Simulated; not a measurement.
# Yb4In2Ge4, PBE: a self-consistent calculation at fixed positions

Program: an electronic-structure code (development build), plane waves with its own PAW datasets. The cell is disordered. It was generated, and needn't be a real material.

## Input

Lengths are in Å, energies in eV and positions fractional. Keys for the starting density, mixing and convergence are left out.

```yaml
crystal:
  lattice:
    - [6.505459, 0.193825, 0.146297]
    - [0.046343, 6.093534, -1.636615]
    - [-1.693562, 0.118143, 5.705124]
  atoms:
    - { symbol: Yb, position: [0.049892, 0.790143, 0.847634] }
    - { symbol: Yb, position: [0.131854, 0.576032, 0.31101] }
    - { symbol: Yb, position: [0.630942, 0.532784, 0.261364] }
    - { symbol: Yb, position: [0.48739, 0.941759, 0.630753] }
    - { symbol: In, position: [0.282621, 0.214722, 0.988869] }
    - { symbol: In, position: [0.499172, 0.430243, 0.668913] }
    - { symbol: Ge, position: [0.501774, 0.899181, 0.092277] }
    - { symbol: Ge, position: [0.138263, 0.087165, 0.30326] }
    - { symbol: Ge, position: [0.058687, 0.345269, 0.639443] }
    - { symbol: Ge, position: [0.73397, 0.149667, 0.422385] }
kpoints:
  mp_grid: { grid: [3, 3, 3], shift: [0.0, 0.5, 0.5] }
magnetization:
  spin_polarized: false
scf:
  occupations: { method: gaussian, width: 0.0382 }
  lower_state_search: "off"
hamiltonian:
  pseudopotentials: { kind: paw }
  xc: pbe
basis:
  ecutwfc: 420
```

## Result

- Free energy: -83554.0043 eV per cell, -8355.4004 eV per atom (its zero depends on the PAW datasets)
- Energy extrapolated to zero smearing: -83554.0009 eV per cell
- Valence electrons: 178
- k-points at the start of the run: 14
- Spin: not polarised

Electrons near each atom are the smooth valence density's integral over a sphere (radii in Å: Yb 1.40, In 1.40, Ge 1.40). The spheres may overlap, only waves up to 11 Å⁻¹ are summed, and the values aren't ionic charges.

| Atom | Electrons |
|---|---|
| Yb 1 | 22.11 |
| Yb 2 | 22.22 |
| Yb 3 | 22.20 |
| Yb 4 | 22.22 |
| In 5 | 11.91 |
| In 6 | 11.58 |
| Ge 7 | 13.17 |
| Ge 8 | 13.12 |
| Ge 9 | 13.26 |
| Ge 10 | 13.17 |

Long-wave Fourier components of the smooth valence density, as its integral over the cell times exp(-iG·r), in electrons:

| h k l | d, Å | Re | Im |
|---|---|---|---|
| 1 0 0 | 6.279 | -8.69 | -21.1 |
| 0 1 0 | 6.135 | -1.09 | 7.40 |
| 0 0 1 | 5.588 | -18.7 | -12.4 |
| 1 0 -1 | 4.854 | -3.22 | -13.9 |
| 0 1 -1 | 4.710 | 10.7 | -5.64 |
| 1 -1 0 | 4.461 | -15.5 | -6.41 |
| 1 1 0 | 4.319 | -11.5 | -2.71 |
| 1 1 -1 | 4.183 | 11.1 | 13.1 |
| 0 1 1 | 3.724 | 3.99 | 37.3 |
| 1 0 1 | 3.718 | 11.9 | -9.54 |
| 1 -1 -1 | 3.517 | 14.9 | -14.2 |
| 1 -1 1 | 3.456 | 24.1 | -29.4 |
| 2 0 0 | 3.139 | 34.2 | -56.4 |
| 2 0 -1 | 3.107 | 30.4 | -26.4 |

This state isn't known to be the ground state.
